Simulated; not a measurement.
# Er4Cu2Zn2, PBE: a self-consistent calculation at fixed positions

Program: an electronic-structure code (development build), plane waves with its own PAW datasets. The cell is a known structure type with other elements put in, then strained and with its atoms displaced. It was generated, and needn't be a real material.

## Input

Lengths are in Å, energies in eV and positions fractional. Keys for the starting density, mixing and convergence are left out.

```yaml
crystal:
  lattice:
    - [4.444283, -0.015258, -0.053549]
    - [2.239759, -4.940538, -0.0831]
    - [0.095088, -0.08662, -7.921979]
  atoms:
    - { symbol: Er, position: [0.361236, 0.293493, 0.942095] }
    - { symbol: Er, position: [0.622334, 0.721094, 0.454744] }
    - { symbol: Er, position: [0.637351, 0.708756, 0.057897] }
    - { symbol: Er, position: [0.348314, 0.296541, 0.555082] }
    - { symbol: Cu, position: [0.779488, 0.440706, 0.744335] }
    - { symbol: Cu, position: [0.212036, 0.568734, 0.254296] }
    - { symbol: Zn, position: [0.083976, 0.867638, 0.751102] }
    - { symbol: Zn, position: [0.936688, 0.13152, 0.250661] }
kpoints:
  mp_grid: { grid: [5, 4, 3], shift: [0.0, 0.5, 0.5] }
magnetization:
  spin_polarized: false
scf:
  occupations: { method: fermi_dirac }
  lower_state_search: "off"
hamiltonian:
  pseudopotentials: { kind: paw }
  xc: pbe
basis:
  ecutwfc: 420
```

## Result

- Free energy: -68232.6506 eV per cell, -8529.0813 eV per atom (its zero depends on the PAW datasets)
- Energy extrapolated to zero smearing: -68231.6485 eV per cell
- Valence electrons: 150
- k-points at the start of the run: 30
- Spin: not polarised

Electrons near each atom are the smooth valence density's integral over a sphere (radii in Å: Er 1.40, Cu 1.40, Zn 1.40). The spheres may overlap, only waves up to 11 Å⁻¹ are summed, and the values aren't ionic charges.

| Atom | Electrons |
|---|---|
| Er 1 | 20.13 |
| Er 2 | 20.16 |
| Er 3 | 20.13 |
| Er 4 | 20.17 |
| Cu 5 | 18.64 |
| Cu 6 | 18.60 |
| Zn 7 | 11.08 |
| Zn 8 | 11.07 |

Long-wave Fourier components of the smooth valence density, as its integral over the cell times exp(-iG·r), in electrons:

| h k l | d, Å | Re | Im |
|---|---|---|---|
| 0 0 1 | 7.919 | -1.76 | 1.20 |
| 0 1 0 | 4.932 | -35.8 | 1.51 |
| 0 1 1 | 4.229 | 20.9 | -1.91 |
| 0 1 -1 | 4.145 | -20.4 | 0.73 |
| 1 1 0 | 4.061 | -14.9 | -1.84 |
| 1 0 0 | 4.041 | -19.9 | -3.11 |
| 0 0 2 | 3.959 | 0.88 | -1.76 |
| 1 1 1 | 3.660 | 7.28 | 0.61 |
| 1 0 1 | 3.618 | -5.78 | 0.11 |
| 1 0 -1 | 3.581 | 6.29 | 2.56 |
| 1 1 -1 | 3.569 | -5.95 | 1.64 |
| 0 1 2 | 3.122 | 5.49 | 2.12 |
| 0 1 -2 | 3.055 | 2.81 | -0.97 |
| 1 1 2 | 2.880 | -49.7 | 1.14 |

This state isn't known to be the ground state.
